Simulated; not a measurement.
# Cr2F4, PBE +U: a self-consistent calculation at fixed positions

Program: an electronic-structure code (development build), plane waves with its own PAW datasets. The cell is a known structure type with other elements put in, at an estimated volume. It was generated, and needn't be a real material.

## Input

Lengths are in Å, energies in eV and positions fractional. Keys for the starting density, mixing and convergence are left out.

```yaml
crystal:
  lattice:
    - [4.99788068, 0.0, 0.0]
    - [0.0, 4.99788068, 0.0]
    - [0.0, 0.0, 3.28536524]
  atoms:
    - { symbol: Cr, position: [0.0, 0.0, 0.0], spin: 4.0 }
    - { symbol: Cr, position: [0.5, 0.5, 0.5], spin: 4.0 }
    - { symbol: F, position: [0.304, 0.304, 0.0] }
    - { symbol: F, position: [0.696, 0.696, 0.0] }
    - { symbol: F, position: [0.804, 0.196, 0.5] }
    - { symbol: F, position: [0.196, 0.804, 0.5] }
kpoints:
  mp_grid: { grid: [4, 4, 6], shift: [0.5, 0.5, 0.0] }
magnetization:
  spin_polarized: true
scf:
  occupations: { method: gaussian, width: 0.049 }
hamiltonian:
  pseudopotentials: { kind: paw }
  xc: pbe
  hubbard:
    projectors: all-electron-ortho-atomic
    sites: [{ species: Cr, l: d, u_eff: 6.1 }]
basis:
  ecutwfc: 420
```

## Result

- Free energy: -9987.6627 eV per cell, -1664.6105 eV per atom (its zero depends on the PAW datasets)
- Energy extrapolated to zero smearing: -9987.6627 eV per cell
- Valence electrons: 56
- k-points at the start of the run: 12
- Spin: collinear
- Total spin moment of the cell: about 8.0 μB

Electrons near each atom are the smooth valence density's integral over a sphere (radii in Å: Cr 1.40, F 0.96). The spheres may overlap, only waves up to 11 Å⁻¹ are summed, and the values aren't ionic charges. The spin moments are the program's own, from other spheres that don't overlap.

| Atom | Electrons | Spin moment, μB |
|---|---|---|
| Cr 1 | 12.94 | 3.30 |
| Cr 2 | 12.94 | 3.30 |
| F 3 | 6.74 | 0.02 |
| F 4 | 6.74 | 0.02 |
| F 5 | 6.74 | 0.02 |
| F 6 | 6.74 | 0.02 |

Long-wave Fourier components of the smooth valence density, as the integral over the cell of the density times exp(-iG·r), in electrons:

| h k l | d, Å | Re | Im |
|---|---|---|---|
| 1 1 0 | 3.534 | 22.9 | 0.00 |
| 1 -1 0 | 3.534 | 22.9 | 0.00 |
| 0 1 1 | 2.745 | 10.6 | 0.00 |
| 0 1 -1 | 2.745 | 10.6 | 0.00 |
| 1 0 1 | 2.745 | 10.6 | 0.00 |
| 1 0 -1 | 2.745 | 10.6 | 0.00 |
| 0 2 0 | 2.499 | 1.30 | 0.00 |
| 2 0 0 | 2.499 | 1.30 | 0.00 |
| 1 1 1 | 2.406 | -16.9 | 0.00 |
| 1 1 -1 | 2.406 | -16.9 | 0.00 |
| 1 -1 1 | 2.406 | 16.9 | 0.00 |
| 1 -1 -1 | 2.406 | 16.9 | 0.00 |
| 1 2 0 | 2.235 | 10.8 | 0.00 |
| 1 -2 0 | 2.235 | -10.8 | 0.00 |

This state isn't known to be the ground state.
